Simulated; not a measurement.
# FeB2Te4, a composed functional: a self-consistent calculation at fixed positions

Program: an electronic-structure code (development build), plane waves with its own PAW datasets. The cell is a known structure type with other elements put in, then strained and with its atoms displaced. It was generated, and needn't be a real material.

## Input

Lengths are in Å, energies in eV and positions fractional. Keys for the starting density, mixing and convergence are left out.

```yaml
crystal:
  lattice:
    - [3.840668, -0.016878, -0.012303]
    - [-1.93495, 3.386563, -9.1e-05]
    - [-0.040593, -0.023782, 12.71735]
  atoms:
    - { symbol: Fe, position: [0.991968, 0.999468, 0.50217] }
    - { symbol: B, position: [0.34089, 0.666976, 0.219711] }
    - { symbol: B, position: [0.655199, 0.319882, 0.79311] }
    - { symbol: Te, position: [0.32657, 0.669086, 0.869276] }
    - { symbol: Te, position: [0.662489, 0.32929, 0.132361] }
    - { symbol: Te, position: [0.328815, 0.670864, 0.393405] }
    - { symbol: Te, position: [0.67652, 0.347074, 0.606498] }
kpoints:
  mp_grid: { grid: [5, 5, 2], shift: [0.5, 0.0, 0.5] }
magnetization:
  spin_polarized: false
scf:
  occupations: { method: fermi_dirac }
  lower_state_search: "off"
hamiltonian:
  pseudopotentials: { kind: paw }
  xc: { exchange: { b88: 0.45, rpw86: 0.55 }, correlation: pbesol }
basis:
  ecutwfc: 420
```

## Result

- Free energy: -32927.4915 eV per cell, -4703.9274 eV per atom (its zero depends on the PAW datasets)
- Energy extrapolated to zero smearing: -32927.4389 eV per cell
- Valence electrons: 86
- k-points at the start of the run: 25
- Spin: not polarised

Electrons near each atom are the smooth valence density's integral over a sphere (radii in Å: Fe 1.40, B 1.15, Te 1.40). The spheres may overlap, only waves up to 11 Å⁻¹ are summed, and the values aren't ionic charges.

| Atom | Electrons |
|---|---|
| Fe 1 | 15.84 |
| B 2 | 2.51 |
| B 3 | 2.48 |
| Te 4 | 14.08 |
| Te 5 | 14.04 |
| Te 6 | 14.27 |
| Te 7 | 14.21 |

Long-wave Fourier components of the smooth valence density, as its integral over the cell times exp(-iG·r), in electrons:

| h k l | d, Å | Re | Im |
|---|---|---|---|
| 0 0 1 | 12.717 | -17.7 | 0.04 |
| 0 0 2 | 6.359 | 14.5 | -0.04 |
| 0 0 3 | 4.239 | -24.4 | 1.15 |
| 0 1 0 | 3.378 | -10.0 | 0.54 |
| 1 -1 0 | 3.351 | -10.6 | -0.12 |
| 1 0 0 | 3.326 | -9.03 | 0.40 |
| 0 1 -1 | 3.268 | -11.0 | -0.24 |
| 0 1 1 | 3.262 | -10.5 | -0.92 |
| 1 -1 -1 | 3.244 | -12.1 | -0.69 |
| 1 -1 1 | 3.238 | -10.8 | -0.28 |
| 1 0 -1 | 3.224 | -11.2 | -1.74 |
| 1 0 1 | 3.212 | -12.5 | -0.14 |
| 0 0 4 | 3.179 | -23.3 | -0.54 |
| 0 1 -2 | 2.988 | 41.7 | -0.10 |

This state isn't known to be the ground state.
